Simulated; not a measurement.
# C3O2BGeH9, PBEsol: a self-consistent calculation at fixed positions

Program: an electronic-structure code (development build), plane waves with its own PAW datasets. The system is an isolated atom, molecule or cluster in a periodic box.

## Input

Lengths are in Å, energies in eV and positions fractional. Keys for the starting density, mixing and convergence are left out.

```yaml
crystal:
  lattice:
    - [14.795011, 0.0, 0.0]
    - [0.0, 15.04573, 0.0]
    - [0.0, 0.0, 12.549751]
  atoms:
    - { symbol: C, position: [0.473196557, 0.394648522, 0.438487173] }
    - { symbol: C, position: [0.374996011, 0.360539057, 0.468832835] }
    - { symbol: O, position: [0.31355462, 0.434305953, 0.453345064] }
    - { symbol: B, position: [0.312992751, 0.490435453, 0.558949042] }
    - { symbol: O, position: [0.515949123, 0.43424961, 0.534171495] }
    - { symbol: C, position: [0.507171059, 0.534337031, 0.502929972] }
    - { symbol: Ge, position: [0.594832767, 0.596086855, 0.547758923] }
    - { symbol: H, position: [0.45760187, 0.43514364, 0.368989874] }
    - { symbol: H, position: [0.515550458, 0.353221695, 0.420211477] }
    - { symbol: H, position: [0.367690731, 0.307777091, 0.422710031] }
    - { symbol: H, position: [0.381495404, 0.335104639, 0.565919716] }
    - { symbol: H, position: [0.320013925, 0.458279646, 0.631010126] }
    - { symbol: H, position: [0.316434282, 0.561679049, 0.53439482] }
    - { symbol: H, position: [0.458202214, 0.565943195, 0.471606227] }
    - { symbol: H, position: [0.602234226, 0.692222909, 0.51936524] }
    - { symbol: H, position: [0.687007249, 0.548258188, 0.589890577] }
kpoints:
  mp_grid: { grid: [1, 1, 1], shift: [0.0, 0.0, 0.0] }
magnetization:
  spin_polarized: false
scf:
  occupations: { method: fermi_dirac }
  lower_state_search: "off"
hamiltonian:
  pseudopotentials: { kind: paw }
  xc: pbesol
basis:
  ecutwfc: 420
```

## Result

- Free energy: -6400.4228 eV per cell, -400.0264 eV per atom (its zero depends on the PAW datasets)
- Energy extrapolated to zero smearing: -6400.4228 eV per cell
- Valence electrons: 50
- k-points at the start of the run: 1
- Spin: not polarised

Electrons near each atom are the smooth valence density's integral over a sphere (radii in Å: C 1.06, O 0.95, B 1.15, Ge 1.40, H 0.66). The spheres may overlap, only waves up to 11 Å⁻¹ are summed, and the values aren't ionic charges.

| Atom | Electrons |
|---|---|
| C 1 | 4.80 |
| C 2 | 4.59 |
| O 3 | 5.78 |
| B 4 | 3.51 |
| O 5 | 5.72 |
| C 6 | 4.39 |
| Ge 7 | 13.75 |
| H 8 | 0.88 |
| H 9 | 1.14 |
| H 10 | 1.02 |
| H 11 | 0.69 |
| H 12 | 0.93 |
| H 13 | 0.85 |
| H 14 | 1.05 |
| H 15 | 0.69 |
| H 16 | 0.62 |

Long-wave Fourier components of the smooth valence density, as its integral over the cell times exp(-iG·r), in electrons:

| h k l | d, Å | Re | Im |
|---|---|---|---|
| 0 1 0 | 15.046 | -40.9 | -2.93 |
| 1 0 0 | 14.795 | -37.4 | -5.19 |
| 0 0 1 | 12.550 | -45.9 | 2.64 |
| 1 1 0 | 10.549 | 19.7 | 6.07 |
| 1 -1 0 | 10.549 | 41.1 | 2.80 |
| 0 1 1 | 9.637 | 33.0 | -0.25 |
| 0 1 -1 | 9.637 | 42.1 | 5.08 |
| 1 0 1 | 9.570 | 30.7 | 2.65 |
| 1 0 -1 | 9.570 | 38.2 | 6.33 |
| 1 1 1 | 8.075 | -11.9 | -3.49 |
| 1 1 -1 | 8.075 | -24.5 | -6.69 |
| 1 -1 1 | 8.075 | -38.5 | -0.48 |
| 1 -1 -1 | 8.075 | -37.3 | -4.68 |
| 0 2 0 | 7.523 | 20.1 | 3.20 |

This state isn't known to be the ground state.
